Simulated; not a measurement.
# CdTe3, a composed functional: a self-consistent calculation at fixed positions

Program: an electronic-structure code (development build), plane waves with its own PAW datasets. The cell is a known structure type with other elements put in, at an estimated volume, with no exact symmetry. It was generated, and needn't be a real material.

## Input

Lengths are in Å, energies in eV and positions fractional. Keys for the starting density, mixing and convergence are left out.

```yaml
crystal:
  lattice:
    - [6.21353348, -0.04309477, -0.01236713]
    - [-0.04309477, 6.1068656, -0.07837248]
    - [-0.01236713, -0.07837248, 6.14915605]
  atoms:
    - { symbol: Cd, position: [0.9403, 0.005736, 0.968297] }
    - { symbol: Te, position: [0.463529, 0.99069, 0.514789] }
    - { symbol: Te, position: [0.007029, 0.527821, 0.533505] }
    - { symbol: Te, position: [0.521633, 0.509143, 0.96941] }
kpoints:
  mp_grid: { grid: [3, 3, 3], shift: [0.0, 0.0, 0.0] }
magnetization:
  spin_polarized: false
scf:
  occupations: { method: fermi_dirac }
  lower_state_search: "off"
hamiltonian:
  pseudopotentials: { kind: paw }
  xc:
    exchange: { pbe: { weight: 1.0, kappa: 1.061, mu: 0.1677 } }
    correlation: pbesol
basis:
  ecutwfc: 420
```

## Result

- Free energy: -29055.5394 eV per cell, -7263.8849 eV per atom (its zero depends on the PAW datasets)
- Energy extrapolated to zero smearing: -29055.3905 eV per cell
- Valence electrons: 68
- k-points at the start of the run: 14
- Spin: not polarised

Electrons near each atom are the smooth valence density's integral over a sphere (radii in Å: Cd 1.40, Te 1.40). The spheres may overlap, only waves up to 11 Å⁻¹ are summed, and the values aren't ionic charges.

| Atom | Electrons |
|---|---|
| Cd 1 | 18.44 |
| Te 2 | 13.77 |
| Te 3 | 13.76 |
| Te 4 | 13.77 |

Long-wave Fourier components of the smooth valence density, as its integral over the cell times exp(-iG·r), in electrons:

| h k l | d, Å | Re | Im |
|---|---|---|---|
| 1 0 0 | 6.213 | 3.29 | 4.67 |
| 0 0 1 | 6.148 | 3.83 | 10.3 |
| 0 1 0 | 6.105 | 4.27 | 3.35 |
| 0 1 -1 | 4.388 | 4.20 | -2.20 |
| 1 -1 0 | 4.386 | 3.05 | 1.91 |
| 1 0 -1 | 4.379 | 4.07 | 8.56 |
| 1 0 1 | 4.361 | 1.86 | 12.8 |
| 1 1 0 | 4.324 | 3.74 | 2.27 |
| 0 1 1 | 4.277 | 3.16 | -3.06 |
| 1 -1 1 | 3.596 | 44.1 | 9.73 |
| 1 1 -1 | 3.573 | 45.1 | 1.94 |
| 1 -1 -1 | 3.545 | 44.8 | 6.58 |
| 1 1 1 | 3.502 | 42.9 | 5.19 |
| 2 0 0 | 3.107 | 37.4 | 10.2 |

This state isn't known to be the ground state.
